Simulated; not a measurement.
# Tm2O2Br2, a composed functional: a self-consistent calculation at fixed positions

Program: an electronic-structure code (development build), plane waves with its own PAW datasets. The cell is a known structure type with other elements put in, at an estimated volume. It was generated, and needn't be a real material.

## Input

Lengths are in Å, energies in eV and positions fractional. Keys for the starting density, mixing and convergence are left out.

```yaml
crystal:
  lattice:
    - [4.160807, 0.0, 0.0]
    - [0.0, 3.548394, 0.0]
    - [0.0, 0.0, 8.828074]
  atoms:
    - { symbol: Tm, position: [0.0, 0.5, 0.08], spin: 2.0 }
    - { symbol: Tm, position: [0.5, 0.0, 0.92], spin: -2.0 }
    - { symbol: O, position: [0.0, 0.0, 0.95] }
    - { symbol: O, position: [0.5, 0.5, 0.05] }
    - { symbol: Br, position: [0.0, 0.0, 0.33] }
    - { symbol: Br, position: [0.5, 0.5, 0.67] }
kpoints:
  mp_grid: { grid: [4, 5, 2], shift: [0, 0, 0] }
magnetization:
  spin_polarized: true
scf:
  occupations: { method: fermi_dirac }
hamiltonian:
  pseudopotentials: { kind: paw }
  xc: { exchange: pbesol, correlation: pbesol, exx: { coeff: 0.065 } }
basis:
  ecutwfc: 420
```

## Result

- Free energy: -32218.7139 eV per cell, -5369.7856 eV per atom (its zero depends on the PAW datasets)
- Energy extrapolated to zero smearing: -32218.7034 eV per cell
- Valence electrons: 72
- k-points at the start of the run: 18
- Spin: collinear
- Total spin moment of the cell: about 0.0 μB

Electrons near each atom are the smooth valence density's integral over a sphere (radii in Å: Tm 1.40, O 0.95, Br 1.40). The spheres may overlap, only waves up to 11 Å⁻¹ are summed, and the values aren't ionic charges. The spin moments are the program's own, from other spheres that don't overlap.

| Atom | Electrons | Spin moment, μB |
|---|---|---|
| Tm 1 | 21.35 | 1.84 |
| Tm 2 | 21.35 | -1.84 |
| O 3 | 5.87 | 0.00 |
| O 4 | 5.87 | 0.00 |
| Br 5 | 6.05 | 0.04 |
| Br 6 | 6.05 | -0.04 |

Long-wave Fourier components of the smooth valence density, as its integral over the cell times exp(-iG·r), in electrons:

| h k l | d, Å | Re | Im |
|---|---|---|---|
| 0 0 1 | 8.828 | 42.8 | 0.00 |
| 0 0 2 | 4.414 | 23.5 | 0.00 |
| 1 0 1 | 3.764 | 0.00 | -20.8 |
| 1 0 -1 | 3.764 | 0.00 | 20.8 |
| 0 1 1 | 3.292 | 0.00 | 12.9 |
| 0 1 -1 | 3.292 | 0.00 | -12.9 |
| 1 0 2 | 3.028 | 0.00 | -16.5 |
| 1 0 -2 | 3.028 | 0.00 | 16.5 |
| 0 0 3 | 2.943 | 12.9 | 0.00 |
| 0 1 2 | 2.766 | 0.00 | 34.2 |
| 0 1 -2 | 2.766 | 0.00 | -34.2 |
| 1 1 0 | 2.700 | -16.3 | 0.01 |
| 1 -1 0 | 2.700 | -16.3 | -0.01 |
| 1 1 1 | 2.582 | -19.1 | 0.00 |

This state isn't known to be the ground state. An open f shell has many self-consistent states, and a run often ends in a higher one.
